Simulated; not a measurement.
# Y2Co4, PBE: a self-consistent calculation at fixed positions

Program: an electronic-structure code (development build), plane waves with its own PAW datasets. The cell is a known structure type with other elements put in, then strained and with its atoms displaced. It was generated, and needn't be a real material.

## Input

Lengths are in Å, energies in eV and positions fractional. Keys for the starting density, mixing and convergence are left out.

```yaml
crystal:
  lattice:
    - [-0.002706, 3.441797, 3.38833]
    - [3.415253, 0.039085, 3.346539]
    - [3.533068, 3.517821, -0.07873]
  atoms:
    - { symbol: "Y", position: [0.006238, 0.996538, 0.006149] }
    - { symbol: "Y", position: [0.245946, 0.230631, 0.268934] }
    - { symbol: Co, position: [0.612885, 0.623148, 0.649628] }
    - { symbol: Co, position: [0.126669, 0.600708, 0.620456] }
    - { symbol: Co, position: [0.627483, 0.60907, 0.136814] }
    - { symbol: Co, position: [0.623667, 0.124307, 0.614177] }
kpoints:
  mp_grid: { grid: [5, 5, 5], shift: [0.0, 0.5, 0.5] }
magnetization:
  spin_polarized: false
scf:
  occupations: { method: fermi_dirac }
  lower_state_search: "off"
hamiltonian:
  pseudopotentials: { kind: paw }
  xc: pbe
basis:
  ecutwfc: 420
```

## Result

- Free energy: -28202.4630 eV per cell, -4700.4105 eV per atom (its zero depends on the PAW datasets)
- Energy extrapolated to zero smearing: -28202.3435 eV per cell
- Valence electrons: 90
- k-points at the start of the run: 63
- Spin: not polarised

Electrons near each atom are the smooth valence density's integral over a sphere (radii in Å: Y 1.40, Co 1.39). The spheres may overlap, only waves up to 11 Å⁻¹ are summed, and the values aren't ionic charges.

| Atom | Electrons |
|---|---|
| Y 1 | 9.27 |
| Y 2 | 9.27 |
| Co 3 | 17.11 |
| Co 4 | 17.13 |
| Co 5 | 17.10 |
| Co 6 | 17.15 |

Long-wave Fourier components of the smooth valence density, as its integral over the cell times exp(-iG·r), in electrons:

| h k l | d, Å | Re | Im |
|---|---|---|---|
| 0 0 1 | 4.085 | -14.0 | 12.6 |
| 1 0 0 | 3.968 | -13.7 | 12.0 |
| 1 1 1 | 3.962 | -9.87 | -16.7 |
| 0 1 0 | 3.904 | -14.7 | 10.5 |
| 0 1 1 | 3.473 | -0.82 | 0.20 |
| 1 0 1 | 3.459 | 0.95 | 0.13 |
| 1 1 0 | 3.405 | 0.30 | -1.04 |
| 1 1 2 | 2.492 | 8.13 | 6.38 |
| 1 0 -1 | 2.475 | 7.78 | 2.27 |
| 0 1 -1 | 2.439 | 7.77 | 3.19 |
| 2 1 1 | 2.415 | 7.89 | -1.10 |
| 1 -1 0 | 2.411 | 7.82 | 0.58 |
| 1 2 1 | 2.390 | 7.06 | 4.83 |
| 0 1 2 | 2.131 | 19.4 | 14.9 |

This state isn't known to be the ground state.
